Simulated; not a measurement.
# Pr2Ni4Si4, a composed functional: a self-consistent calculation at fixed positions

Program: an electronic-structure code (development build), plane waves with its own PAW datasets. The cell is a slab in vacuum. It was generated, and needn't be a real material.

## Input

Lengths are in Å, energies in eV and positions fractional. Keys for the starting density, mixing and convergence are left out.

```yaml
crystal:
  lattice:
    - [4.111829, 0.0, 0.0]
    - [0.212437, 4.219192, 0.0]
    - [0.0, 0.0, 25.7547767]
  atoms:
    - { symbol: Pr, position: [0.523451, 0.559313, 0.47290256] }
    - { symbol: Pr, position: [0.137227, 0.075354, 0.66996414] }
    - { symbol: Ni, position: [0.972859, 0.607586, 0.37530024] }
    - { symbol: Ni, position: [0.53555, 0.057107, 0.56388559] }
    - { symbol: Ni, position: [0.469973, 0.038751, 0.37347697] }
    - { symbol: Ni, position: [0.014389, 0.555466, 0.57143564] }
    - { symbol: Si, position: [0.481772, 0.579101, 0.33003587] }
    - { symbol: Si, position: [0.032645, 0.097863, 0.52215304] }
    - { symbol: Si, position: [0.972283, 0.036702, 0.41940518] }
    - { symbol: Si, position: [0.538497, 0.542983, 0.61390698] }
kpoints:
  mp_grid: { grid: [5, 4, 1], shift: [0.5, 0.0, 0.0] }
magnetization:
  spin_polarized: false
scf:
  occupations: { method: cold, width: 0.0213 }
  lower_state_search: "off"
hamiltonian:
  pseudopotentials: { kind: paw }
  xc: { exchange: b88, correlation: none }
efield:
  axis: 3
  dipole_correction: true
basis:
  ecutwfc: 420
```

## Result

- Free energy: -39484.6338 eV per cell, -3948.4634 eV per atom (its zero depends on the PAW datasets)
- Energy extrapolated to zero smearing: -39484.6327 eV per cell
- Valence electrons: 114
- k-points at the start of the run: 11
- Spin: not polarised

Electrons near each atom are the smooth valence density's integral over a sphere (radii in Å: Pr 1.40, Ni 1.38, Si 1.40). The spheres may overlap, only waves up to 11 Å⁻¹ are summed, and the values aren't ionic charges.

| Atom | Electrons |
|---|---|
| Pr 1 | 10.39 |
| Pr 2 | 10.35 |
| Ni 3 | 17.80 |
| Ni 4 | 17.77 |
| Ni 5 | 17.74 |
| Ni 6 | 17.79 |
| Si 7 | 3.22 |
| Si 8 | 3.53 |
| Si 9 | 3.60 |
| Si 10 | 3.47 |

Long-wave Fourier components of the smooth valence density, as its integral over the cell times exp(-iG·r), in electrons:

| h k l | d, Å | Re | Im |
|---|---|---|---|
| 0 0 1 | 25.755 | -88.9 | -3.85 |
| 0 0 2 | 12.877 | 32.2 | 4.09 |
| 0 0 3 | 8.585 | 18.1 | 3.75 |
| 0 0 4 | 6.439 | -37.4 | -20.2 |
| 0 0 5 | 5.151 | 28.9 | 37.1 |
| 0 0 6 | 4.293 | -11.7 | -41.2 |
| 0 1 0 | 4.219 | 2.38 | 4.94 |
| 0 1 1 | 4.164 | 8.70 | -0.46 |
| 0 1 -1 | 4.164 | -7.37 | -8.32 |
| 1 0 0 | 4.107 | -2.37 | -2.78 |
| 1 0 1 | 4.055 | 7.89 | 6.00 |
| 1 0 -1 | 4.055 | -0.31 | -6.32 |
| 0 1 2 | 4.010 | -16.3 | -0.24 |
| 0 1 -2 | 4.010 | 3.24 | 5.02 |

This state isn't known to be the ground state.
